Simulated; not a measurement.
# CdMnF5, PBEsol +U: a self-consistent calculation at fixed positions

Program: an electronic-structure code (development build), plane waves with its own PAW datasets. The cell is a crystal's, with a point defect. It was generated, and needn't be a real material.

## Input

Lengths are in Å, energies in eV and positions fractional. Keys for the starting density, mixing and convergence are left out.

```yaml
crystal:
  lattice:
    - [2.66209, 4.58336, -0.001012]
    - [-2.666653, 4.585995, -0.00862]
    - [0.008148, -3.061296, 4.638359]
  atoms:
    - { symbol: Cd, position: [0.01513, 0.00495, 0.005255] }
    - { symbol: Mn, position: [0.485945, 0.496299, 0.481365] }
    - { symbol: F, position: [0.424374, 0.800041, 0.247996] }
    - { symbol: F, position: [0.039978, 0.402842, 0.253446] }
    - { symbol: F, position: [0.556998, 0.184537, 0.732205] }
    - { symbol: F, position: [0.984441, 0.565203, 0.72615] }
    - { symbol: F, position: [0.17731, 0.997272, 0.759476] }
kpoints:
  mp_grid: { grid: [4, 4, 4], shift: [0.5, 0.5, 0.5] }
magnetization:
  spin_polarized: false
scf:
  occupations: { method: fermi_dirac }
  lower_state_search: "off"
hamiltonian:
  pseudopotentials: { kind: paw }
  xc: pbesol
  hubbard:
    projectors: all-electron-ortho-atomic
    sites: [{ species: Mn, l: d, u: 5.84, j: 0.94 }]
basis:
  ecutwfc: 420
```

## Result

- Free energy: -16043.8057 eV per cell, -2291.9722 eV per atom (its zero depends on the PAW datasets)
- Energy extrapolated to zero smearing: -16043.7035 eV per cell
- Valence electrons: 70
- k-points at the start of the run: 32
- Spin: not polarised

Electrons near each atom are the smooth valence density's integral over a sphere (radii in Å: Cd 1.40, Mn 1.40, F 0.96). The spheres may overlap, only waves up to 11 Å⁻¹ are summed, and the values aren't ionic charges.

| Atom | Electrons |
|---|---|
| Cd 1 | 19.32 |
| Mn 2 | 13.34 |
| F 3 | 6.63 |
| F 4 | 6.66 |
| F 5 | 6.57 |
| F 6 | 6.57 |
| F 7 | 6.69 |

Eigenvalues of the Hubbard occupation matrices (for one spin):

- Mn 2 3d: 0.06 0.13 0.40 1.00 1.00

Long-wave Fourier components of the smooth valence density, as its integral over the cell times exp(-iG·r), in electrons:

| h k l | d, Å | Re | Im |
|---|---|---|---|
| 0 0 1 | 4.635 | 2.94 | 4.46 |
| 1 0 0 | 4.374 | 7.77 | -9.97 |
| 0 1 0 | 4.370 | 3.94 | -1.47 |
| 1 1 -1 | 4.357 | 16.4 | -4.31 |
| 0 1 -1 | 3.848 | 22.2 | -6.79 |
| 1 0 -1 | 3.837 | 27.9 | -4.42 |
| 1 1 0 | 3.824 | 18.3 | -6.31 |
| 1 0 1 | 2.776 | 20.5 | 1.97 |
| 1 1 -2 | 2.773 | 26.9 | 1.59 |
| 0 1 1 | 2.771 | 27.8 | 6.13 |
| 1 -1 0 | 2.664 | 9.16 | -3.46 |
| 1 2 -1 | 2.652 | 11.8 | -4.29 |
| 2 1 -1 | 2.650 | 10.9 | 0.17 |
| 0 1 -2 | 2.385 | 2.78 | 1.59 |

A later search on this cell and these settings reached a state 4.2 meV per atom lower, so the state above isn't the ground state.
